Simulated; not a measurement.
# O4C4H2Sr2, PBEsol: a self-consistent calculation at fixed positions

Program: an electronic-structure code (development build), plane waves with its own PAW datasets. The cell is a known structure type with other elements put in, then strained and with its atoms displaced. It was generated, and needn't be a real material.

## Input

Lengths are in Å, energies in eV and positions fractional. Keys for the starting density, mixing and convergence are left out.

```yaml
crystal:
  lattice:
    - [3.855945, 0.019943, -0.020612]
    - [1.146253, 5.477054, -0.044866]
    - [0.47395, 1.817597, 7.818572]
  atoms:
    - { symbol: O, position: [0.912822, 0.81897, 0.719687] }
    - { symbol: O, position: [0.104713, 0.193949, 0.27755] }
    - { symbol: O, position: [0.617871, 0.274881, 0.648949] }
    - { symbol: O, position: [0.460298, 0.731082, 0.350992] }
    - { symbol: C, position: [0.79025, 0.047602, 0.73756] }
    - { symbol: C, position: [0.205673, 0.954525, 0.235411] }
    - { symbol: C, position: [0.930499, 0.103156, 0.928552] }
    - { symbol: C, position: [0.040975, 0.887983, 0.072831] }
    - { symbol: H, position: [0.863375, 0.327547, 0.948146] }
    - { symbol: H, position: [0.12031, 0.700457, 0.057686] }
    - { symbol: Sr, position: [0.411203, 0.698293, 0.602067] }
    - { symbol: Sr, position: [0.519166, 0.336449, 0.365026] }
kpoints:
  mp_grid: { grid: [5, 4, 3], shift: [0.0, 0.5, 0.0] }
magnetization:
  spin_polarized: false
scf:
  occupations: { method: fermi_dirac, width: 0.0542 }
  lower_state_search: "off"
hamiltonian:
  pseudopotentials: { kind: paw }
  xc: pbesol
basis:
  ecutwfc: 420
```

## Result

- Free energy: -10242.7031 eV per cell, -853.5586 eV per atom (its zero depends on the PAW datasets)
- Energy extrapolated to zero smearing: -10242.7028 eV per cell
- Valence electrons: 62
- k-points at the start of the run: 30
- Spin: not polarised

Electrons near each atom are the smooth valence density's integral over a sphere (radii in Å: O 0.95, C 1.06, H 0.66, Sr 1.40). The spheres may overlap, only waves up to 11 Å⁻¹ are summed, and the values aren't ionic charges.

| Atom | Electrons |
|---|---|
| O 1 | 5.95 |
| O 2 | 5.82 |
| O 3 | 5.88 |
| O 4 | 5.81 |
| C 5 | 4.83 |
| C 6 | 4.14 |
| C 7 | 3.93 |
| C 8 | 4.21 |
| H 9 | 0.68 |
| H 10 | 0.89 |
| Sr 11 | 8.59 |
| Sr 12 | 8.47 |

Long-wave Fourier components of the smooth valence density, as its integral over the cell times exp(-iG·r), in electrons:

| h k l | d, Å | Re | Im |
|---|---|---|---|
| 0 0 1 | 7.834 | -13.0 | -1.43 |
| 0 1 0 | 5.338 | 7.39 | 0.70 |
| 0 1 1 | 4.944 | 3.03 | 0.39 |
| 0 1 -1 | 4.020 | 12.6 | -2.41 |
| 0 0 2 | 3.917 | -12.2 | -0.81 |
| 1 0 0 | 3.770 | -3.65 | -0.20 |
| 0 1 2 | 3.551 | 1.69 | 0.41 |
| 1 1 0 | 3.425 | 19.0 | 0.03 |
| 1 0 1 | 3.408 | 3.64 | 2.92 |
| 1 0 -1 | 3.387 | 28.2 | -1.58 |
| 1 1 1 | 3.323 | -16.3 | 3.38 |
| 1 1 -1 | 2.980 | 8.62 | -1.55 |
| 0 1 -2 | 2.872 | -10.3 | 3.47 |
| 1 -1 0 | 2.821 | 6.24 | 0.74 |

This state isn't known to be the ground state.
